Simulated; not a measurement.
# Au5K, RPBE with spin-orbit coupling: a self-consistent calculation at fixed positions

Program: an electronic-structure code (development build), plane waves with its own PAW datasets. The cell matches entry 1510565 of the Crystallography Open Database, at 0.998 times its volume per atom.

## Input

Lengths are in Å, energies in eV and positions fractional. Keys for the starting density, mixing and convergence are left out.

```yaml
crystal:
  lattice:
    - [2.829947, 4.90161, 0.0]
    - [-2.829947, 4.90161, 0.0]
    - [0.0, 0.0, 4.480541]
  atoms:
    - { symbol: Au, position: [0.5, 0.5, 0.5] }
    - { symbol: Au, position: [0.5, 0.0, 0.5] }
    - { symbol: Au, position: [0.0, 0.5, 0.5] }
    - { symbol: Au, position: [0.3333, 0.3334, 0.0] }
    - { symbol: Au, position: [0.6666, 0.6667, 0.0] }
    - { symbol: K, position: [0.0, 0.0, 0.0] }
kpoints:
  mp_grid: { grid: [4, 4, 4], shift: [0.0, 0.0, 0.5] }
magnetization:
  noncollinear: true
  spin_orbit: true
scf:
  occupations: { method: fermi_dirac }
hamiltonian:
  pseudopotentials: { kind: paw_fr }
  xc: rpbe
basis:
  ecutwfc: 420
```

## Result

- Free energy: -67547.6769 eV per cell, -11257.9462 eV per atom (its zero depends on the PAW datasets)
- Energy extrapolated to zero smearing: -67547.6411 eV per cell
- Valence electrons: 104
- k-points at the start of the run: 14
- Spin: spinor wavefunctions, with every site's spin moment under 0.01 μB

Electrons near each atom are the smooth valence density's integral over a sphere (radii in Å: Au 1.40, K 1.40). The spheres may overlap, only waves up to 11 Å⁻¹ are summed, and the values aren't ionic charges.

| Atom | Electrons |
|---|---|
| Au 1 | 17.89 |
| Au 2 | 17.90 |
| Au 3 | 17.90 |
| Au 4 | 17.89 |
| Au 5 | 17.89 |
| K 6 | 7.90 |

Long-wave Fourier components of the smooth valence density, as its integral over the cell times exp(-iG·r), in electrons:

| h k l | d, Å | Re | Im |
|---|---|---|---|
| 0 1 0 | 4.902 | -24.4 | 0.00 |
| 1 0 0 | 4.902 | -24.4 | 0.00 |
| 1 1 0 | 4.902 | -24.4 | 0.00 |
| 0 0 1 | 4.481 | -8.37 | 0.00 |
| 0 1 1 | 3.307 | 5.47 | 0.00 |
| 0 1 -1 | 3.307 | 5.47 | 0.00 |
| 1 0 1 | 3.307 | 5.47 | 0.00 |
| 1 0 -1 | 3.307 | 5.47 | 0.00 |
| 1 1 1 | 3.307 | 5.47 | 0.00 |
| 1 1 -1 | 3.307 | 5.47 | 0.00 |
| 1 -1 0 | 2.830 | 15.8 | 0.01 |
| 1 2 0 | 2.830 | 15.8 | -0.01 |
| 2 1 0 | 2.830 | 15.8 | 0.01 |
| 0 2 0 | 2.451 | 22.9 | 0.01 |

This state isn't known to be the ground state.
